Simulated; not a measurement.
# Li2Ti2O4, a composed functional: a self-consistent calculation at fixed positions

Program: an electronic-structure code (development build), plane waves with its own PAW datasets. The cell is a known structure type with other elements put in, at an estimated volume. It was generated, and needn't be a real material.

## Input

Lengths are in Å, energies in eV and positions fractional. Keys for the starting density, mixing and convergence are left out.

```yaml
crystal:
  lattice:
    - [2.83482327, 0.0, 0.0]
    - [0.0, 5.82129459, 0.0]
    - [0.0, 0.0, 4.62630185]
  atoms:
    - { symbol: Li, position: [0.0, 0.5, 0.0] }
    - { symbol: Li, position: [0.5, 0.75, 0.5] }
    - { symbol: Ti, position: [0.0, 0.0, 0.0] }
    - { symbol: Ti, position: [0.5, 0.25, 0.5] }
    - { symbol: O, position: [0.0, 0.46, 0.5] }
    - { symbol: O, position: [0.5, 0.21, 0.0] }
    - { symbol: O, position: [0.5, 0.79, 0.0] }
    - { symbol: O, position: [0.0, 0.04, 0.5] }
kpoints:
  mp_grid: { grid: [6, 3, 4], shift: [0.0, 0.0, 0.5] }
magnetization:
  spin_polarized: false
scf:
  occupations: { method: gaussian, width: 0.0149 }
  lower_state_search: "off"
hamiltonian:
  pseudopotentials: { kind: paw }
  xc: { exchange: { rpw86: 0.4, b88: 0.6 }, correlation: lda }
basis:
  ecutwfc: 420
```

## Result

- Free energy: -7807.1881 eV per cell, -975.8985 eV per atom (its zero depends on the PAW datasets)
- Energy extrapolated to zero smearing: -7807.1876 eV per cell
- Valence electrons: 54
- k-points at the start of the run: 16
- Spin: not polarised

Electrons near each atom are the smooth valence density's integral over a sphere (radii in Å: Li 1.40, Ti 1.40, O 0.95). The spheres may overlap, only waves up to 11 Å⁻¹ are summed, and the values aren't ionic charges.

| Atom | Electrons |
|---|---|
| Li 1 | 2.94 |
| Li 2 | 2.94 |
| Ti 3 | 12.36 |
| Ti 4 | 12.36 |
| O 5 | 5.85 |
| O 6 | 5.88 |
| O 7 | 5.85 |
| O 8 | 5.88 |

Long-wave Fourier components of the smooth valence density, as its integral over the cell times exp(-iG·r), in electrons:

| h k l | d, Å | Re | Im |
|---|---|---|---|
| 0 1 0 | 5.821 | 10.5 | -10.5 |
| 0 1 1 | 3.622 | 8.79 | 8.79 |
| 0 1 -1 | 3.622 | 8.79 | 8.79 |
| 1 1 0 | 2.549 | 2.64 | 2.64 |
| 1 -1 0 | 2.549 | 2.64 | -2.64 |
| 0 2 1 | 2.464 | 1.93 | 0.00 |
| 0 2 -1 | 2.464 | 1.93 | 0.00 |
| 1 0 1 | 2.417 | 0.04 | 0.00 |
| 1 0 -1 | 2.417 | 0.04 | 0.00 |
| 0 0 2 | 2.313 | 29.7 | 0.00 |
| 1 1 1 | 2.232 | 2.23 | -2.23 |
| 1 1 -1 | 2.232 | 2.23 | -2.23 |
| 1 -1 1 | 2.232 | 2.23 | 2.23 |
| 1 -1 -1 | 2.232 | 2.23 | 2.23 |

This state isn't known to be the ground state.
